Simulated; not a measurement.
# NiCr2S4Se, PBE: a self-consistent calculation at fixed positions

Program: an electronic-structure code (development build), plane waves with its own PAW datasets. The cell is a crystal's, with a point defect. It was generated, and needn't be a real material.

## Input

Lengths are in Å, energies in eV and positions fractional. Keys for the starting density, mixing and convergence are left out.

```yaml
crystal:
  lattice:
    - [-0.006066, 3.639698, -0.081317]
    - [6.184759, -0.010536, 0.150993]
    - [-3.1307, 1.957351, -5.875987]
  atoms:
    - { symbol: Ni, position: [0.471838, 0.509704, 0.023599] }
    - { symbol: Cr, position: [0.237941, 0.747145, 0.534311] }
    - { symbol: Cr, position: [0.773099, 0.216831, 0.454519] }
    - { symbol: S, position: [0.864922, 0.506215, 0.274777] }
    - { symbol: S, position: [0.123433, 0.548031, 0.741942] }
    - { symbol: S, position: [0.336835, 0.937722, 0.225352] }
    - { symbol: S, position: [0.600423, 0.041163, 0.74984] }
    - { symbol: Se, position: [0.194158, 0.884515, 0.926816] }
kpoints:
  mp_grid: { grid: [5, 4, 3], shift: [0.0, 0.5, 0.5] }
magnetization:
  spin_polarized: false
scf:
  occupations: { method: fermi_dirac }
  lower_state_search: "off"
hamiltonian:
  pseudopotentials: { kind: paw }
  xc: pbe
basis:
  ecutwfc: 420
```

## Result

- Free energy: -21668.3463 eV per cell, -2708.5433 eV per atom (its zero depends on the PAW datasets)
- Energy extrapolated to zero smearing: -21668.1409 eV per cell
- Valence electrons: 86
- k-points at the start of the run: 30
- Spin: not polarised

Electrons near each atom are the smooth valence density's integral over a sphere (radii in Å: Ni 1.38, Cr 1.40, S 1.32, Se 1.40). The spheres may overlap, only waves up to 11 Å⁻¹ are summed, and the values aren't ionic charges.

| Atom | Electrons |
|---|---|
| Ni 1 | 17.50 |
| Cr 2 | 13.61 |
| Cr 3 | 13.14 |
| S 4 | 5.37 |
| S 5 | 5.88 |
| S 6 | 5.61 |
| S 7 | 5.54 |
| Se 8 | 16.02 |

Long-wave Fourier components of the smooth valence density, as its integral over the cell times exp(-iG·r), in electrons:

| h k l | d, Å | Re | Im |
|---|---|---|---|
| 0 0 1 | 5.753 | 4.85 | 3.03 |
| 0 1 -1 | 5.517 | 0.79 | 2.19 |
| 0 1 0 | 5.379 | -3.90 | 12.6 |
| 1 0 1 | 3.514 | -3.72 | -9.98 |
| 1 0 0 | 3.424 | -7.70 | -14.2 |
| 0 1 -2 | 3.305 | -10.7 | -5.68 |
| 0 1 1 | 3.216 | -14.0 | 12.7 |
| 1 -1 1 | 3.138 | 27.9 | -13.0 |
| 1 1 0 | 3.131 | 37.4 | -2.27 |
| 0 2 -1 | 3.092 | 33.7 | 13.6 |
| 0 0 2 | 2.876 | 25.5 | 5.31 |
| 1 -1 2 | 2.820 | 9.06 | -6.66 |
| 1 1 1 | 2.778 | -1.06 | -3.47 |
| 0 2 -2 | 2.759 | -2.63 | 5.73 |

This state isn't known to be the ground state.
